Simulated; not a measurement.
# P2Yb6, PBE: a self-consistent calculation at fixed positions

Program: an electronic-structure code (development build), plane waves with its own PAW datasets. The cell is disordered. It was generated, and needn't be a real material.

## Input

Lengths are in Å, energies in eV and positions fractional. Keys for the starting density, mixing and convergence are left out.

```yaml
crystal:
  lattice:
    - [6.3973, -0.72499, -0.853673]
    - [0.203082, 5.781564, -0.456196]
    - [-2.100738, 0.39366, 5.864129]
  atoms:
    - { symbol: P, position: [0.952601, 0.417439, 0.230478] }
    - { symbol: P, position: [0.450724, 0.060981, 0.030577] }
    - { symbol: Yb, position: [0.937408, 0.98154, 0.373836] }
    - { symbol: Yb, position: [0.020582, 0.242924, 0.856881] }
    - { symbol: Yb, position: [0.506224, 0.035495, 0.511777] }
    - { symbol: Yb, position: [0.125861, 0.751599, 0.04477] }
    - { symbol: Yb, position: [0.313546, 0.582701, 0.6627] }
    - { symbol: Yb, position: [0.637315, 0.53093, 0.380992] }
kpoints:
  mp_grid: { grid: [3, 3, 3], shift: [0.0, 0.5, 0.0] }
magnetization:
  spin_polarized: false
scf:
  occupations: { method: fermi_dirac }
  lower_state_search: "off"
hamiltonian:
  pseudopotentials: { kind: paw }
  xc: pbe
basis:
  ecutwfc: 420
```

## Result

- Free energy: -84283.1353 eV per cell, -10535.3919 eV per atom (its zero depends on the PAW datasets)
- Energy extrapolated to zero smearing: -84282.8989 eV per cell
- Valence electrons: 154
- k-points at the start of the run: 14
- Spin: not polarised

Electrons near each atom are the smooth valence density's integral over a sphere (radii in Å: P 1.39, Yb 1.40). The spheres may overlap, only waves up to 11 Å⁻¹ are summed, and the values aren't ionic charges.

| Atom | Electrons |
|---|---|
| P 1 | 4.60 |
| P 2 | 4.42 |
| Yb 3 | 22.16 |
| Yb 4 | 22.22 |
| Yb 5 | 22.18 |
| Yb 6 | 22.24 |
| Yb 7 | 22.11 |
| Yb 8 | 22.12 |

Long-wave Fourier components of the smooth valence density, as its integral over the cell times exp(-iG·r), in electrons:

| h k l | d, Å | Re | Im |
|---|---|---|---|
| 0 1 0 | 5.780 | 3.93 | 9.04 |
| 1 0 0 | 5.738 | 12.4 | -12.3 |
| 0 0 1 | 5.525 | -24.6 | -3.71 |
| 1 0 -1 | 5.438 | 13.8 | -21.3 |
| 1 -1 0 | 4.261 | -3.43 | 13.0 |
| 0 1 -1 | 4.120 | -21.2 | 11.0 |
| 1 -1 -1 | 4.006 | 20.9 | 12.2 |
| 1 1 -1 | 3.916 | -0.61 | 4.69 |
| 1 1 0 | 3.906 | 29.5 | 1.57 |
| 0 1 1 | 3.878 | 8.21 | -10.6 |
| 1 0 1 | 3.289 | 64.2 | -22.9 |
| 2 0 -1 | 3.234 | 7.83 | -14.2 |
| 1 0 -2 | 3.119 | 24.9 | -25.2 |
| 1 -1 1 | 2.970 | -47.1 | -18.7 |

This state isn't known to be the ground state.
